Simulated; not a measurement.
# PCuO3, HSE06: a self-consistent calculation at fixed positions

Program: an electronic-structure code (development build), plane waves with its own PAW datasets. The cell is a known structure type with other elements put in, at an estimated volume. It was generated, and needn't be a real material.

## Input

Lengths are in Å, energies in eV and positions fractional. Keys for the starting density, mixing and convergence are left out.

```yaml
crystal:
  lattice:
    - [3.59734166, 0.0, 0.0]
    - [0.0, 3.59734166, 0.0]
    - [0.0, 0.0, 3.59734166]
  atoms:
    - { symbol: P, position: [0.0, 0.0, 0.0] }
    - { symbol: Cu, position: [0.5, 0.5, 0.5], spin: 1.0 }
    - { symbol: O, position: [0.0, 0.5, 0.5] }
    - { symbol: O, position: [0.5, 0.0, 0.5] }
    - { symbol: O, position: [0.5, 0.5, 0.0] }
kpoints:
  mp_grid: { grid: [3, 3, 3], shift: [0, 0, 0] }
magnetization:
  spin_polarized: true
scf:
  occupations: { method: fermi_dirac }
hamiltonian:
  pseudopotentials: { kind: paw }
  xc: hse06
basis:
  ecutwfc: 420
```

## Result

The hybrid ran on the mesh above. Its free energy and density were then corrected to a 5×5×5 mesh, by adding the change that a PBE run showed between the two meshes.

- Free energy: -9070.8426 eV per cell, -1814.1685 eV per atom (its zero depends on the PAW datasets)
- Valence electrons: 42
- k-points at the start of the run: 4
- Spin: collinear, with every site's spin moment under 0.01 μB

Electrons near each atom are the smooth valence density's integral over a sphere (radii in Å: P 1.39, Cu 1.40, O 0.95). The spheres may overlap, only waves up to 11 Å⁻¹ are summed, and the values aren't ionic charges.

| Atom | Electrons |
|---|---|
| P 1 | 3.57 |
| Cu 2 | 21.24 |
| O 3 | 5.68 |
| O 4 | 5.68 |
| O 5 | 5.68 |

Long-wave Fourier components of the smooth valence density, as its integral over the cell times exp(-iG·r), in electrons:

| h k l | d, Å | Re | Im |
|---|---|---|---|
| 0 0 1 | 3.597 | -18.3 | 0.00 |
| 0 1 0 | 3.597 | -18.3 | 0.00 |
| 1 0 0 | 3.597 | -18.3 | 0.00 |
| 0 1 1 | 2.544 | 10.2 | 0.00 |
| 0 1 -1 | 2.544 | 10.2 | 0.00 |
| 1 0 1 | 2.544 | 10.2 | 0.00 |
| 1 0 -1 | 2.544 | 10.2 | 0.00 |
| 1 1 0 | 2.544 | 10.2 | 0.00 |
| 1 -1 0 | 2.544 | 10.2 | 0.00 |
| 1 1 1 | 2.077 | -1.84 | 0.00 |
| 1 1 -1 | 2.077 | -1.84 | 0.00 |
| 1 -1 1 | 2.077 | -1.84 | 0.00 |
| 1 -1 -1 | 2.077 | -1.84 | 0.00 |
| 0 0 2 | 1.799 | 18.1 | 0.00 |

This state isn't known to be the ground state.
